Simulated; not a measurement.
# Ba3V2O8, r2SCAN: a self-consistent calculation at fixed positions

Program: an electronic-structure code (development build), plane waves with its own PAW datasets. The cell matches entry 9008192 of the Crystallography Open Database, at 0.987 times its volume per atom.

## Input

Lengths are in Å, energies in eV and positions fractional. Keys for the starting density, mixing and convergence are left out.

```yaml
crystal:
  lattice:
    - [7.80279123, 0.0, 0.0]
    - [5.69357838, 5.33541861, 0.0]
    - [5.69357838, 2.2508021, 4.83741196]
  atoms:
    - { symbol: Ba, position: [0.0, 0.0, 0.0] }
    - { symbol: Ba, position: [0.20525, 0.20525, 0.20525] }
    - { symbol: Ba, position: [0.79475, 0.79475, 0.79475] }
    - { symbol: V, position: [0.40758, 0.40758, 0.40758] }
    - { symbol: V, position: [0.59242, 0.59242, 0.59242] }
    - { symbol: O, position: [0.3278, 0.3278, 0.3278] }
    - { symbol: O, position: [0.6722, 0.6722, 0.6722] }
    - { symbol: O, position: [0.2735, 0.2735, 0.7566] }
    - { symbol: O, position: [0.7566, 0.2735, 0.2735] }
    - { symbol: O, position: [0.2735, 0.7566, 0.2735] }
    - { symbol: O, position: [0.7265, 0.7265, 0.2434] }
    - { symbol: O, position: [0.7265, 0.2434, 0.7265] }
    - { symbol: O, position: [0.2434, 0.7265, 0.7265] }
kpoints:
  mp_grid: { grid: [4, 4, 4], shift: [0.5, 0.5, 0.5] }
magnetization:
  spin_polarized: false
scf:
  occupations: { method: fermi_dirac, width: 0.0584 }
  lower_state_search: "off"
hamiltonian:
  pseudopotentials: { kind: paw }
  xc: r2scan
basis:
  ecutwfc: 500
```

## Result

- Free energy: -28296.2122 eV per cell, -2176.6317 eV per atom (its zero depends on the PAW datasets)
- Energy extrapolated to zero smearing: -28296.2122 eV per cell
- Valence electrons: 104
- k-points at the start of the run: 10
- Spin: not polarised

Electrons near each atom are the smooth valence density's integral over a sphere (radii in Å: Ba 1.40, V 1.40, O 0.95). The spheres may overlap, only waves up to 11 Å⁻¹ are summed, and the values aren't ionic charges.

| Atom | Electrons |
|---|---|
| Ba 1 | 7.35 |
| Ba 2 | 7.37 |
| Ba 3 | 7.37 |
| V 4 | 15.09 |
| V 5 | 15.09 |
| O 6 | 5.73 |
| O 7 | 5.73 |
| O 8 | 5.76 |
| O 9 | 5.76 |
| O 10 | 5.76 |
| O 11 | 5.76 |
| O 12 | 5.76 |
| O 13 | 5.76 |

Long-wave Fourier components of the smooth valence density, as its integral over the cell times exp(-iG·r), in electrons:

| h k l | d, Å | Re | Im |
|---|---|---|---|
| 1 1 1 | 7.065 | 0.11 | 0.00 |
| 0 0 1 | 4.837 | -15.7 | 0.00 |
| 0 1 0 | 4.837 | -15.7 | 0.00 |
| 1 0 0 | 4.837 | -15.7 | 0.00 |
| 1 1 0 | 4.499 | 8.91 | 0.00 |
| 1 0 1 | 4.499 | 8.91 | 0.00 |
| 0 1 1 | 4.499 | 8.91 | 0.00 |
| 1 1 2 | 3.624 | -16.1 | 0.00 |
| 1 2 1 | 3.624 | -16.1 | 0.00 |
| 2 1 1 | 3.624 | -16.1 | 0.00 |
| 2 2 2 | 3.532 | -25.1 | 0.00 |
| 2 2 1 | 3.225 | 18.1 | 0.00 |
| 1 2 2 | 3.225 | 18.1 | 0.00 |
| 2 1 2 | 3.225 | 18.1 | 0.00 |

This state isn't known to be the ground state.
